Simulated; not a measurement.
# CdBr2, r2SCAN: a self-consistent calculation at fixed positions

Program: an electronic-structure code (development build), plane waves with its own PAW datasets. The cell is a known structure type with other elements put in, at an estimated volume. It was generated, and needn't be a real material.

## Input

Lengths are in Å, energies in eV and positions fractional. Keys for the starting density, mixing and convergence are left out.

```yaml
crystal:
  lattice:
    - [1.264221, -3.887414, 0.0]
    - [0.0, 2.149272, -3.477195]
    - [6.608903, 0.0, 0.0]
  atoms:
    - { symbol: Cd, position: [0.0, 0.0, 0.0], spin: 0.3333 }
    - { symbol: Br, position: [0.5, 0.75, 0.75], spin: 0.3333 }
    - { symbol: Br, position: [0.5, 0.25, 0.25], spin: 0.3333 }
kpoints:
  mp_grid: { grid: [5, 5, 3], shift: [0.5, 0.0, 0.5] }
magnetization:
  spin_polarized: true
scf:
  occupations: { method: fermi_dirac, width: 0.0352 }
hamiltonian:
  pseudopotentials: { kind: paw }
  xc: r2scan
basis:
  ecutwfc: 500
total_charge: -1.0
```

## Result

- Free energy: -13849.3246 eV per cell, -4616.4415 eV per atom (its zero depends on the PAW datasets)
- Energy extrapolated to zero smearing: -13849.3205 eV per cell
- Valence electrons: 35
- k-points at the start of the run: 38 (the crystal's symmetry wasn't imposed)
- Spin: collinear
- Total spin moment of the cell: about 0.6 μB

Electrons near each atom are the smooth valence density's integral over a sphere (radii in Å: Cd 1.40, Br 1.40). The spheres may overlap, only waves up to 11 Å⁻¹ are summed, and the values aren't ionic charges. The spin moments are the program's own, from other spheres that don't overlap.

| Atom | Electrons | Spin moment, μB |
|---|---|---|
| Cd 1 | 18.83 | 0.20 |
| Br 2 | 6.23 | 0.09 |
| Br 3 | 6.23 | 0.09 |

Long-wave Fourier components of the smooth valence density, as its integral over the cell times exp(-iG·r), in electrons:

| h k l | d, Å | Re | Im |
|---|---|---|---|
| 0 0 1 | 6.173 | 17.9 | 0.00 |
| 0 1 0 | 3.477 | 14.7 | 0.00 |
| 1 0 1 | 3.477 | 14.7 | 0.00 |
| 1 -1 0 | 3.477 | 14.7 | 0.00 |
| 1 0 0 | 3.307 | 7.50 | 0.00 |
| 0 1 1 | 3.307 | 7.49 | 0.00 |
| 1 -1 1 | 3.307 | 7.49 | 0.00 |
| 0 0 2 | 3.087 | 7.67 | 0.00 |
| 0 1 -1 | 2.812 | 18.0 | 0.00 |
| 1 0 2 | 2.812 | 18.0 | 0.00 |
| 1 -1 -1 | 2.812 | 18.0 | 0.00 |
| 1 0 -1 | 2.559 | 11.9 | 0.00 |
| 0 1 2 | 2.559 | 11.9 | 0.00 |
| 1 -1 2 | 2.559 | 11.9 | 0.00 |

This state isn't known to be the ground state.
